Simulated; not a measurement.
# TmNi2P2, a composed functional: a self-consistent calculation at fixed positions

Program: an electronic-structure code (development build), plane waves with its own PAW datasets. The cell is a known structure type with other elements put in, at an estimated volume. It was generated, and needn't be a real material.

## Input

Lengths are in Å, energies in eV and positions fractional. Keys for the starting density, mixing and convergence are left out.

```yaml
crystal:
  lattice:
    - [0.0, 3.8598681, 0.0]
    - [3.8598681, 0.0, 0.0]
    - [1.92993405, 1.92993405, -4.68291389]
  atoms:
    - { symbol: Tm, position: [0.0, 0.0, 0.0] }
    - { symbol: Ni, position: [0.75, 0.25, 0.5] }
    - { symbol: Ni, position: [0.25, 0.75, 0.5] }
    - { symbol: P, position: [0.376, 0.376, 0.248] }
    - { symbol: P, position: [0.624, 0.624, 0.752] }
kpoints:
  mp_grid: { grid: [5, 5, 4], shift: [0.0, 0.0, 0.0] }
magnetization:
  spin_polarized: false
scf:
  occupations: { method: fermi_dirac }
  lower_state_search: "off"
hamiltonian:
  pseudopotentials: { kind: paw }
  xc:
    exchange: { pbe: { weight: 1.0, kappa: 1.088, mu: 0.1457 } }
    correlation: pbe
basis:
  ecutwfc: 420
```

## Result

- Free energy: -25927.7420 eV per cell, -5185.5484 eV per atom (its zero depends on the PAW datasets)
- Energy extrapolated to zero smearing: -25927.5455 eV per cell
- Valence electrons: 69
- k-points at the start of the run: 33
- Spin: not polarised

Electrons near each atom are the smooth valence density's integral over a sphere (radii in Å: Tm 1.40, Ni 1.38, P 1.39). The spheres may overlap, only waves up to 11 Å⁻¹ are summed, and the values aren't ionic charges.

| Atom | Electrons |
|---|---|
| Tm 1 | 21.04 |
| Ni 2 | 18.23 |
| Ni 3 | 18.23 |
| P 4 | 5.00 |
| P 5 | 5.00 |

Long-wave Fourier components of the smooth valence density, as its integral over the cell times exp(-iG·r), in electrons:

| h k l | d, Å | Re | Im |
|---|---|---|---|
| 0 0 1 | 4.683 | -12.5 | 0.00 |
| 0 1 0 | 3.569 | 13.9 | 0.00 |
| 0 1 1 | 3.569 | 13.9 | 0.00 |
| 1 0 0 | 3.569 | 13.9 | 0.00 |
| 1 0 1 | 3.569 | 13.9 | 0.00 |
| 1 1 1 | 2.729 | -8.36 | 0.00 |
| 1 -1 0 | 2.729 | -8.36 | 0.00 |
| 0 1 2 | 2.427 | 15.0 | 0.00 |
| 0 1 -1 | 2.427 | 15.0 | 0.00 |
| 1 0 2 | 2.427 | 15.0 | 0.00 |
| 1 0 -1 | 2.427 | 15.0 | 0.00 |
| 1 1 0 | 2.358 | 37.1 | 0.00 |
| 1 1 2 | 2.358 | 37.1 | 0.00 |
| 1 -1 1 | 2.358 | 37.1 | 0.00 |

This state isn't known to be the ground state.
